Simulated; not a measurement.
# Th, a composed functional: a self-consistent calculation at fixed positions

Program: an electronic-structure code (development build), plane waves with its own PAW datasets. The cell is a known structure type with other elements put in, at an estimated volume. It was generated, and needn't be a real material.

## Input

Lengths are in Å, energies in eV and positions fractional. Keys for the starting density, mixing and convergence are left out.

```yaml
crystal:
  lattice:
    - [-2.058599, 2.058599, 2.058599]
    - [2.058599, -2.058599, 2.058599]
    - [2.058599, 2.058599, -2.058599]
  atoms:
    - { symbol: Th, position: [0.0, 0.0, 0.0] }
kpoints:
  mp_grid: { grid: [6, 6, 6], shift: [0.5, 0.5, 0.5] }
magnetization:
  spin_polarized: false
scf:
  occupations: { method: gaussian, width: 0.0669 }
  lower_state_search: "off"
hamiltonian:
  pseudopotentials: { kind: paw }
  xc: { exchange: { b88: 0.18, rpw86: 0.82 }, correlation: pbe }
basis:
  ecutwfc: 420
```

## Result

- Free energy: -13322.0161 eV per cell, -13322.0161 eV per atom (its zero depends on the PAW datasets)
- Energy extrapolated to zero smearing: -13322.0119 eV per cell
- Valence electrons: 12
- k-points at the start of the run: 14
- Spin: not polarised

Electrons near each atom are the smooth valence density's integral over a sphere (radii in Å: Th 1.40). The spheres may overlap, only waves up to 11 Å⁻¹ are summed, and the values aren't ionic charges.

| Atom | Electrons |
|---|---|
| Th 1 | 8.58 |

Long-wave Fourier components of the smooth valence density, as its integral over the cell times exp(-iG·r), in electrons:

| h k l | d, Å | Re | Im |
|---|---|---|---|
| 0 0 1 | 2.911 | 3.49 | 0.00 |
| 0 1 0 | 2.911 | 3.49 | 0.00 |
| 0 1 -1 | 2.911 | 3.49 | 0.00 |
| 1 0 0 | 2.911 | 3.49 | 0.00 |
| 1 0 -1 | 2.911 | 3.49 | 0.00 |
| 1 -1 0 | 2.911 | 3.49 | 0.00 |
| 1 1 -1 | 2.059 | 1.20 | 0.00 |
| 1 -1 1 | 2.059 | 1.20 | 0.00 |
| 1 -1 -1 | 2.059 | 1.20 | 0.00 |
| 0 1 1 | 1.681 | 0.20 | 0.00 |
| 0 1 -2 | 1.681 | 0.20 | 0.00 |
| 1 0 1 | 1.681 | 0.20 | 0.00 |
| 1 0 -2 | 1.681 | 0.20 | 0.00 |
| 1 -2 0 | 1.681 | 0.20 | 0.00 |

This state isn't known to be the ground state.
